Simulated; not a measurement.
# GaAg2Se4Cd, PBEsol: a self-consistent calculation at fixed positions

Program: an electronic-structure code (development build), plane waves with its own PAW datasets. The cell is a known structure type with other elements put in, at an estimated volume. It was generated, and needn't be a real material.

## Input

Lengths are in Å, energies in eV and positions fractional. Keys for the starting density, mixing and convergence are left out.

```yaml
crystal:
  lattice:
    - [0.0, 5.942323, 0.0]
    - [5.942323, 0.0, 0.0]
    - [2.971162, 2.971162, -5.713291]
  atoms:
    - { symbol: Ga, position: [0.5, 0.5, 0.0] }
    - { symbol: Ag, position: [0.25, 0.75, 0.5] }
    - { symbol: Ag, position: [0.75, 0.25, 0.5] }
    - { symbol: Se, position: [0.4042, 0.4042, 0.7326] }
    - { symbol: Se, position: [0.5958, 0.1368, 0.2674] }
    - { symbol: Se, position: [0.8632, 0.8632, 0.7326] }
    - { symbol: Se, position: [0.1368, 0.5958, 0.2674] }
    - { symbol: Cd, position: [0.0, 0.0, 0.0] }
kpoints:
  mp_grid: { grid: [4, 4, 3], shift: [0.0, 0.0, 0.0] }
magnetization:
  spin_polarized: false
scf:
  occupations: { method: fermi_dirac, width: 0.0117 }
  lower_state_search: "off"
hamiltonian:
  pseudopotentials: { kind: paw }
  xc: pbesol
basis:
  ecutwfc: 420
```

## Result

- Free energy: -48670.7548 eV per cell, -6083.8444 eV per atom (its zero depends on the PAW datasets)
- Energy extrapolated to zero smearing: -48670.7531 eV per cell
- Valence electrons: 135
- k-points at the start of the run: 17
- Spin: not polarised

Electrons near each atom are the smooth valence density's integral over a sphere (radii in Å: Ga 1.40, Ag 1.40, Se 1.40, Cd 1.40). The spheres may overlap, only waves up to 11 Å⁻¹ are summed, and the values aren't ionic charges.

| Atom | Electrons |
|---|---|
| Ga 1 | 12.09 |
| Ag 2 | 18.26 |
| Ag 3 | 18.26 |
| Se 4 | 15.09 |
| Se 5 | 15.10 |
| Se 6 | 15.09 |
| Se 7 | 15.10 |
| Cd 8 | 18.65 |

Long-wave Fourier components of the smooth valence density, as its integral over the cell times exp(-iG·r), in electrons:

| h k l | d, Å | Re | Im |
|---|---|---|---|
| 0 0 1 | 5.713 | -10.6 | 0.00 |
| 0 1 0 | 5.272 | 1.25 | 0.00 |
| 0 1 1 | 5.272 | 1.25 | 0.00 |
| 1 0 0 | 5.272 | 1.25 | 0.00 |
| 1 0 1 | 5.272 | 1.25 | 0.00 |
| 1 1 1 | 4.202 | -3.15 | 0.00 |
| 1 -1 0 | 4.202 | -3.17 | 0.00 |
| 1 1 2 | 3.385 | 51.2 | -45.7 |
| 1 1 0 | 3.385 | 51.2 | 45.7 |
| 1 -1 1 | 3.385 | 51.2 | 45.7 |
| 1 -1 -1 | 3.385 | 51.2 | -45.7 |
| 0 1 2 | 3.207 | 9.45 | 0.00 |
| 1 0 2 | 3.207 | 9.45 | 0.00 |
| 0 1 -1 | 3.207 | 9.45 | 0.00 |

This state isn't known to be the ground state.
